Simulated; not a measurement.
# MgW, PBE: a self-consistent calculation at fixed positions

Program: an electronic-structure code (development build), plane waves with its own PAW datasets. The cell is a known structure type with other elements put in, at an estimated volume. It was generated, and needn't be a real material.

## Input

Lengths are in Å, energies in eV and positions fractional. Keys for the starting density, mixing and convergence are left out.

```yaml
crystal:
  lattice:
    - [3.180365, 0.0, 0.0]
    - [0.0, 3.180365, 0.0]
    - [0.0, 0.0, 3.180365]
  atoms:
    - { symbol: Mg, position: [0.0, 0.0, 0.0] }
    - { symbol: W, position: [0.5, 0.5, 0.5] }
kpoints:
  mp_grid: { grid: [6, 6, 6], shift: [0.5, 0.5, 0.5] }
magnetization:
  spin_polarized: false
scf:
  occupations: { method: fermi_dirac }
  lower_state_search: "off"
hamiltonian:
  pseudopotentials: { kind: paw }
  xc: pbe
basis:
  ecutwfc: 420
```

## Result

- Free energy: -12306.5019 eV per cell, -6153.2510 eV per atom (its zero depends on the PAW datasets)
- Energy extrapolated to zero smearing: -12306.4816 eV per cell
- Valence electrons: 24
- k-points at the start of the run: 10
- Spin: not polarised

Electrons near each atom are the smooth valence density's integral over a sphere (radii in Å: Mg 1.40, W 1.40). The spheres may overlap, only waves up to 11 Å⁻¹ are summed, and the values aren't ionic charges.

| Atom | Electrons |
|---|---|
| Mg 1 | 9.60 |
| W 2 | 12.33 |

Long-wave Fourier components of the smooth valence density, as its integral over the cell times exp(-iG·r), in electrons:

| h k l | d, Å | Re | Im |
|---|---|---|---|
| 0 0 1 | 3.180 | -0.45 | 0.00 |
| 0 1 0 | 3.180 | -0.45 | 0.00 |
| 1 0 0 | 3.180 | -0.45 | 0.00 |
| 0 1 1 | 2.249 | 10.9 | 0.00 |
| 0 1 -1 | 2.249 | 10.9 | 0.00 |
| 1 0 1 | 2.249 | 10.9 | 0.00 |
| 1 0 -1 | 2.249 | 10.9 | 0.00 |
| 1 1 0 | 2.249 | 10.9 | 0.00 |
| 1 -1 0 | 2.249 | 10.9 | 0.00 |
| 1 1 1 | 1.836 | 2.20 | 0.00 |
| 1 1 -1 | 1.836 | 2.20 | 0.00 |
| 1 -1 1 | 1.836 | 2.20 | 0.00 |
| 1 -1 -1 | 1.836 | 2.20 | 0.00 |
| 0 0 2 | 1.590 | 7.22 | 0.00 |

This state isn't known to be the ground state.
